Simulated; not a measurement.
# CuO2Ca2Br2Hg4Yb4, PBE: a self-consistent calculation at fixed positions

Program: an electronic-structure code (development build), plane waves with its own PAW datasets. The cell is a stack of two films. It was generated, and needn't be a real material.

## Input

Lengths are in Å, energies in eV and positions fractional. Keys for the starting density, mixing and convergence are left out.

```yaml
crystal:
  lattice:
    - [3.800248, 0.008713, 0.034314]
    - [-0.008713, -3.716416, -0.017728]
    - [0.215351, 0.111262, 23.634048]
  atoms:
    - { symbol: Cu, position: [0.695094, 0.785565, 0.190901] }
    - { symbol: O, position: [0.733601, 0.327023, 0.194761] }
    - { symbol: O, position: [0.193535, 0.78852, 0.172757] }
    - { symbol: Ca, position: [0.21229, 0.321772, 0.253092] }
    - { symbol: Ca, position: [0.253812, 0.284383, 0.116912] }
    - { symbol: Br, position: [0.681221, 0.690569, 0.061253] }
    - { symbol: Br, position: [0.777052, 0.819622, 0.318277] }
    - { symbol: Hg, position: [0.502329, 0.541031, 0.423228] }
    - { symbol: Hg, position: [0.54247, 0.500069, 0.586593] }
    - { symbol: Hg, position: [0.547602, 0.541262, 0.72268] }
    - { symbol: Hg, position: [0.519735, 0.428798, 0.872324] }
    - { symbol: Yb, position: [0.049787, 0.96376, 0.498137] }
    - { symbol: Yb, position: [0.980524, 0.989527, 0.654394] }
    - { symbol: Yb, position: [0.029412, 0.020076, 0.800761] }
    - { symbol: Yb, position: [0.014031, 0.008976, 0.949127] }
kpoints:
  mp_grid: { grid: [5, 5, 1], shift: [0.0, 0.0, 0.5] }
magnetization:
  spin_polarized: false
scf:
  occupations: { method: fermi_dirac }
  lower_state_search: "off"
hamiltonian:
  pseudopotentials: { kind: paw }
  xc: pbe
basis:
  ecutwfc: 420
```

## Result

- Free energy: -127403.6519 eV per cell, -8493.5768 eV per atom (its zero depends on the PAW datasets)
- Energy extrapolated to zero smearing: -127403.4527 eV per cell
- Valence electrons: 241
- k-points at the start of the run: 13
- Spin: not polarised

Electrons near each atom are the smooth valence density's integral over a sphere (radii in Å: Cu 1.40, O 0.95, Ca 1.40, Br 1.40, Hg 1.40, Yb 1.40). The spheres may overlap, only waves up to 11 Å⁻¹ are summed, and the values aren't ionic charges.

| Atom | Electrons |
|---|---|
| Cu 1 | 19.74 |
| O 2 | 5.79 |
| O 3 | 5.71 |
| Ca 4 | 8.55 |
| Ca 5 | 8.67 |
| Br 6 | 6.20 |
| Br 7 | 6.13 |
| Hg 8 | 18.59 |
| Hg 9 | 18.66 |
| Hg 10 | 18.71 |
| Hg 11 | 18.70 |
| Yb 12 | 22.01 |
| Yb 13 | 22.11 |
| Yb 14 | 22.06 |
| Yb 15 | 22.02 |

Long-wave Fourier components of the smooth valence density, as its integral over the cell times exp(-iG·r), in electrons:

| h k l | d, Å | Re | Im |
|---|---|---|---|
| 0 0 1 | 23.630 | -9.02 | 30.5 |
| 0 0 2 | 11.815 | -13.8 | -11.7 |
| 0 0 3 | 7.877 | -35.3 | 15.7 |
| 0 0 4 | 5.908 | -2.38 | 42.3 |
| 0 0 5 | 4.726 | 12.9 | -3.23 |
| 0 0 6 | 3.938 | 8.86 | 10.9 |
| 1 0 0 | 3.800 | 11.1 | 11.6 |
| 1 0 1 | 3.762 | 12.0 | 16.1 |
| 1 0 -1 | 3.741 | 6.41 | -14.8 |
| 0 1 0 | 3.716 | 15.0 | 13.9 |
| 0 1 -1 | 3.676 | -1.99 | -25.4 |
| 0 1 1 | 3.666 | 23.9 | 3.10 |
| 1 0 2 | 3.636 | 20.4 | -13.3 |
| 1 0 -2 | 3.598 | -0.76 | -13.7 |

This state isn't known to be the ground state.
